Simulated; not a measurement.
# Cd8P12Br3, r2SCAN: a self-consistent calculation at fixed positions

Program: an electronic-structure code (development build), plane waves with its own PAW datasets. The cell is a crystal's, with a point defect. It was generated, and needn't be a real material.

## Input

Lengths are in Å, energies in eV and positions fractional. Keys for the starting density, mixing and convergence are left out.

```yaml
crystal:
  lattice:
    - [7.825138, 9.144777, -0.206504]
    - [4.041206, -4.686716, 0.003355]
    - [1.418228, 0.067886, -7.401675]
  atoms:
    - { symbol: Cd, position: [0.076185, 0.860426, 0.998866] }
    - { symbol: Cd, position: [0.57446, 0.848871, 0.996842] }
    - { symbol: Cd, position: [0.426808, 0.151103, 0.49866] }
    - { symbol: Cd, position: [0.930539, 0.144984, 0.493805] }
    - { symbol: Cd, position: [0.318902, 0.358472, 0.924118] }
    - { symbol: Cd, position: [0.824861, 0.360074, 0.91847] }
    - { symbol: Cd, position: [0.175093, 0.645935, 0.41864] }
    - { symbol: Cd, position: [0.677567, 0.648191, 0.418457] }
    - { symbol: P, position: [0.090143, 0.096263, 0.677493] }
    - { symbol: P, position: [0.585003, 0.086289, 0.680735] }
    - { symbol: P, position: [0.047835, 0.163404, 0.183063] }
    - { symbol: P, position: [0.544846, 0.160255, 0.180929] }
    - { symbol: P, position: [0.016502, 0.451535, 0.999224] }
    - { symbol: P, position: [0.522639, 0.460243, 0.993202] }
    - { symbol: P, position: [0.22646, 0.043517, 0.494279] }
    - { symbol: P, position: [0.719502, 0.030269, 0.495912] }
    - { symbol: P, position: [0.21593, 0.350032, 0.191617] }
    - { symbol: P, position: [0.709148, 0.347262, 0.20865] }
    - { symbol: P, position: [0.161336, 0.423328, 0.708737] }
    - { symbol: P, position: [0.675392, 0.410056, 0.705535] }
    - { symbol: Br, position: [0.312821, 0.869818, 0.937255] }
    - { symbol: Br, position: [0.806176, 0.874971, 0.936457] }
    - { symbol: Br, position: [0.943568, 0.629116, 0.41288] }
kpoints:
  mp_grid: { grid: [2, 3, 3], shift: [0.0, 0.0, 0.0] }
magnetization:
  spin_polarized: false
scf:
  occupations: { method: gaussian, width: 0.2376 }
  lower_state_search: "off"
hamiltonian:
  pseudopotentials: { kind: paw }
  xc: r2scan
basis:
  ecutwfc: 500
```

## Result

- Free energy: -83636.2608 eV per cell, -3636.3592 eV per atom (its zero depends on the PAW datasets)
- Energy extrapolated to zero smearing: -83636.1849 eV per cell
- Valence electrons: 241
- k-points at the start of the run: 10
- Spin: not polarised

Electrons near each atom are the smooth valence density's integral over a sphere (radii in Å: Cd 1.40, P 1.39, Br 1.40). The spheres may overlap, only waves up to 11 Å⁻¹ are summed, and the values aren't ionic charges.

| Atom | Electrons |
|---|---|
| Cd 1 | 18.77 |
| Cd 2 | 18.83 |
| Cd 3 | 18.80 |
| Cd 4 | 18.76 |
| Cd 5 | 18.93 |
| Cd 6 | 18.86 |
| Cd 7 | 18.78 |
| Cd 8 | 18.80 |
| P 9 | 4.95 |
| P 10 | 4.91 |
| P 11 | 4.77 |
| P 12 | 4.70 |
| P 13 | 4.53 |
| P 14 | 4.51 |
| P 15 | 4.68 |
| P 16 | 4.67 |
| P 17 | 4.73 |
| P 18 | 4.57 |
| P 19 | 4.63 |
| P 20 | 4.55 |
| Br 21 | 6.09 |
| Br 22 | 6.10 |
| Br 23 | 6.10 |

Long-wave Fourier components of the smooth valence density, as its integral over the cell times exp(-iG·r), in electrons:

| h k l | d, Å | Re | Im |
|---|---|---|---|
| 1 0 0 | 11.734 | 6.87 | 1.73 |
| 0 0 1 | 7.382 | 6.61 | 0.62 |
| 1 0 1 | 6.777 | -4.24 | -5.40 |
| 0 1 0 | 6.057 | 2.43 | -12.1 |
| 2 0 0 | 5.867 | -5.24 | -15.6 |
| 1 0 -1 | 5.826 | -5.40 | 0.58 |
| 1 -1 0 | 5.801 | -0.74 | -4.17 |
| 0 1 1 | 5.043 | 14.7 | 12.9 |
| 1 1 0 | 5.043 | -5.95 | 0.84 |
| 2 0 1 | 5.018 | -20.2 | -5.71 |
| 1 -1 -1 | 4.682 | 4.45 | 5.53 |
| 2 -1 0 | 4.627 | -22.7 | 4.00 |
| 1 1 1 | 4.586 | 5.82 | -2.03 |
| 1 -1 1 | 4.449 | -0.58 | 4.91 |

This state isn't known to be the ground state.
